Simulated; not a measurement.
# Cl8PdCd2Rb2, PBE: a self-consistent calculation at fixed positions

Program: an electronic-structure code (development build), plane waves with its own PAW datasets. The cell is a known structure type with other elements put in, then strained and with its atoms displaced. It was generated, and needn't be a real material.

## Input

Lengths are in Å, energies in eV and positions fractional. Keys for the starting density, mixing and convergence are left out.

```yaml
crystal:
  lattice:
    - [5.379902, 3.440289, -0.104794]
    - [5.391363, -3.459429, -0.206287]
    - [3.361161, -0.143617, -9.198989]
  atoms:
    - { symbol: Cl, position: [0.932151, 0.881271, 0.70713] }
    - { symbol: Cl, position: [0.052422, 0.093406, 0.324437] }
    - { symbol: Pd, position: [0.999914, 0.052346, 0.98658] }
    - { symbol: Cl, position: [0.376232, 0.322516, 0.498751] }
    - { symbol: Cl, position: [0.636464, 0.663062, 0.485656] }
    - { symbol: Cl, position: [0.886389, 0.403973, 0.872029] }
    - { symbol: Cl, position: [0.614413, 0.048603, 0.128163] }
    - { symbol: Cl, position: [0.080387, 0.623546, 0.139006] }
    - { symbol: Cl, position: [0.372099, 0.934245, 0.854209] }
    - { symbol: Cd, position: [0.133785, 0.157121, 0.573192] }
    - { symbol: Cd, position: [0.924995, 0.847786, 0.372151] }
    - { symbol: Rb, position: [0.410819, 0.379644, 0.839531] }
    - { symbol: Rb, position: [0.625948, 0.568291, 0.163626] }
kpoints:
  mp_grid: { grid: [3, 3, 2], shift: [0.5, 0.0, 0.5] }
magnetization:
  spin_polarized: false
scf:
  occupations: { method: fermi_dirac }
  lower_state_search: "off"
hamiltonian:
  pseudopotentials: { kind: paw }
  xc: pbe
basis:
  ecutwfc: 420
```

## Result

- Free energy: -38663.9305 eV per cell, -2974.1485 eV per atom (its zero depends on the PAW datasets)
- Energy extrapolated to zero smearing: -38663.9300 eV per cell
- Valence electrons: 132
- k-points at the start of the run: 9
- Spin: not polarised

Electrons near each atom are the smooth valence density's integral over a sphere (radii in Å: Cl 1.28, Pd 1.40, Cd 1.40, Rb 1.40). The spheres may overlap, only waves up to 11 Å⁻¹ are summed, and the values aren't ionic charges.

| Atom | Electrons |
|---|---|
| Cl 1 | 6.19 |
| Cl 2 | 6.69 |
| Pd 3 | 17.49 |
| Cl 4 | 6.44 |
| Cl 5 | 6.21 |
| Cl 6 | 6.43 |
| Cl 7 | 6.22 |
| Cl 8 | 6.20 |
| Cl 9 | 6.26 |
| Cd 10 | 18.93 |
| Cd 11 | 19.20 |
| Rb 12 | 7.48 |
| Rb 13 | 7.49 |

Long-wave Fourier components of the smooth valence density, as its integral over the cell times exp(-iG·r), in electrons:

| h k l | d, Å | Re | Im |
|---|---|---|---|
| 0 0 1 | 9.095 | -5.08 | -3.82 |
| 1 0 0 | 5.699 | 36.0 | -2.30 |
| 0 1 0 | 5.660 | 28.7 | -5.35 |
| 0 1 1 | 5.405 | 16.1 | -2.24 |
| 1 0 1 | 5.293 | 9.78 | 1.85 |
| 1 1 1 | 5.289 | 30.4 | -4.15 |
| 1 1 0 | 5.005 | 10.6 | -4.03 |
| 0 0 2 | 4.548 | 18.3 | 8.25 |
| 1 0 -1 | 4.470 | -20.9 | 12.2 |
| 0 1 -1 | 4.369 | -21.1 | -1.11 |
| 1 1 2 | 4.235 | -9.20 | -5.97 |
| 0 1 2 | 4.035 | 0.49 | -9.42 |
| 1 0 2 | 3.929 | 3.08 | 0.43 |
| 1 1 -1 | 3.827 | -0.90 | 1.52 |

This state isn't known to be the ground state.
